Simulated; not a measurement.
# Os2O4, r2SCAN with spin-orbit coupling: a self-consistent calculation at fixed positions

Program: an electronic-structure code (development build), plane waves with its own PAW datasets. The cell is a known structure type with other elements put in, at an estimated volume. It was generated, and needn't be a real material.

## Input

Lengths are in Å, energies in eV and positions fractional. Keys for the starting density, mixing and convergence are left out.

```yaml
crystal:
  lattice:
    - [4.548362, 0.0, 0.0]
    - [0.0, 4.548362, 0.0]
    - [0.0, 0.0, 3.145649]
  atoms:
    - { symbol: Os, position: [0.0, 0.0, 0.0], spin: 2, spin_axis: [0.0, 0.0, 1.0] }
    - { symbol: Os, position: [0.5, 0.5, 0.5], spin: 2, spin_axis: [0.0, 0.0, 1.0] }
    - { symbol: O, position: [0.3058, 0.3058, 0.0] }
    - { symbol: O, position: [0.1942, 0.8058, 0.5] }
    - { symbol: O, position: [0.6942, 0.6942, 0.0] }
    - { symbol: O, position: [0.8058, 0.1942, 0.5] }
kpoints:
  mp_grid: { grid: [4, 4, 6], shift: [0.5, 0.5, 0.0] }
magnetization:
  noncollinear: true
  spin_orbit: true
scf:
  occupations: { method: fermi_dirac }
hamiltonian:
  pseudopotentials: { kind: paw_fr }
  xc: r2scan
basis:
  ecutwfc: 500
```

## Result

- Free energy: -25016.2059 eV per cell, -4169.3676 eV per atom (its zero depends on the PAW datasets)
- Energy extrapolated to zero smearing: -25016.1601 eV per cell
- Valence electrons: 56
- k-points at the start of the run: 12
- Spin: spinor wavefunctions, with every site's spin moment under 0.01 μB

Electrons near each atom are the smooth valence density's integral over a sphere (radii in Å: Os 1.40, O 0.95). The spheres may overlap, only waves up to 11 Å⁻¹ are summed, and the values aren't ionic charges.

| Atom | Electrons |
|---|---|
| Os 1 | 15.37 |
| Os 2 | 15.37 |
| O 3 | 5.81 |
| O 4 | 5.81 |
| O 5 | 5.81 |
| O 6 | 5.81 |

Long-wave Fourier components of the smooth valence density, as its integral over the cell times exp(-iG·r), in electrons:

| h k l | d, Å | Re | Im |
|---|---|---|---|
| 1 1 0 | 3.216 | 21.2 | 0.00 |
| 1 -1 0 | 3.216 | 21.2 | 0.00 |
| 0 1 1 | 2.587 | 9.77 | 0.00 |
| 0 1 -1 | 2.587 | 9.77 | 0.00 |
| 1 0 1 | 2.587 | 9.77 | 0.00 |
| 1 0 -1 | 2.587 | 9.77 | 0.00 |
| 0 2 0 | 2.274 | 2.10 | 0.00 |
| 2 0 0 | 2.274 | 2.10 | 0.00 |
| 1 1 1 | 2.249 | -12.2 | 0.00 |
| 1 1 -1 | 2.249 | -12.2 | 0.00 |
| 1 -1 1 | 2.249 | 12.2 | 0.00 |
| 1 -1 -1 | 2.249 | 12.2 | 0.00 |
| 1 2 0 | 2.034 | 7.59 | 0.00 |
| 1 -2 0 | 2.034 | -7.59 | 0.00 |

This state isn't known to be the ground state.
